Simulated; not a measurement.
# F6CaPb, RPBE: a self-consistent calculation at fixed positions

Program: an electronic-structure code (development build), plane waves with its own PAW datasets. The cell is a known structure type with other elements put in, at an estimated volume, with no exact symmetry. It was generated, and needn't be a real material.

## Input

Lengths are in Å, energies in eV and positions fractional. Keys for the starting density, mixing and convergence are left out.

```yaml
crystal:
  lattice:
    - [-0.0679575, 4.20635791, 4.14596571]
    - [4.24715566, -0.12418396, 4.20219217]
    - [4.15316134, 4.16859005, -0.03018865]
  atoms:
    - { symbol: F, position: [0.751743, 0.22722, 0.245742] }
    - { symbol: F, position: [0.256984, 0.766298, 0.235732] }
    - { symbol: F, position: [0.256863, 0.760478, 0.742985] }
    - { symbol: F, position: [0.760698, 0.242623, 0.77669] }
    - { symbol: F, position: [0.283858, 0.257398, 0.741338] }
    - { symbol: F, position: [0.751917, 0.76903, 0.251861] }
    - { symbol: Ca, position: [0.512304, 0.49386, 0.504031] }
    - { symbol: Pb, position: [0.003971, 0.028052, 0.980526] }
kpoints:
  mp_grid: { grid: [4, 4, 4], shift: [0.0, 0.0, 0.5] }
magnetization:
  spin_polarized: false
scf:
  occupations: { method: fermi_dirac, width: 0.1037 }
  lower_state_search: "off"
hamiltonian:
  pseudopotentials: { kind: paw }
  xc: rpbe
basis:
  ecutwfc: 420
```

## Result

- Free energy: -18609.3003 eV per cell, -2326.1625 eV per atom (its zero depends on the PAW datasets)
- Energy extrapolated to zero smearing: -18609.3003 eV per cell
- Valence electrons: 66
- k-points at the start of the run: 32
- Spin: not polarised

Electrons near each atom are the smooth valence density's integral over a sphere (radii in Å: F 0.96, Ca 1.40, Pb 1.40). The spheres may overlap, only waves up to 11 Å⁻¹ are summed, and the values aren't ionic charges.

| Atom | Electrons |
|---|---|
| F 1 | 6.76 |
| F 2 | 6.69 |
| F 3 | 6.71 |
| F 4 | 6.79 |
| F 5 | 6.75 |
| F 6 | 6.72 |
| Ca 7 | 8.90 |
| Pb 8 | 12.30 |

Long-wave Fourier components of the smooth valence density, as its integral over the cell times exp(-iG·r), in electrons:

| h k l | d, Å | Re | Im |
|---|---|---|---|
| 0 1 0 | 4.982 | 5.47 | -1.99 |
| 1 0 0 | 4.894 | 1.40 | 0.42 |
| 0 0 1 | 4.838 | 3.79 | 1.28 |
| 1 1 1 | 4.792 | 4.61 | -0.29 |
| 1 0 1 | 4.247 | 29.2 | 0.33 |
| 0 1 1 | 4.232 | 29.1 | -2.96 |
| 1 1 0 | 4.189 | 28.8 | -0.61 |
| 1 -1 0 | 3.056 | 1.99 | 1.16 |
| 0 1 -1 | 3.013 | 1.88 | -0.75 |
| 1 2 1 | 2.985 | 2.23 | -1.77 |
| 1 0 -1 | 2.969 | 1.95 | 0.57 |
| 2 1 1 | 2.952 | 2.46 | 3.66 |
| 1 1 2 | 2.942 | 2.23 | -1.01 |
| 1 -1 1 | 2.600 | 1.04 | 2.57 |

This state isn't known to be the ground state.
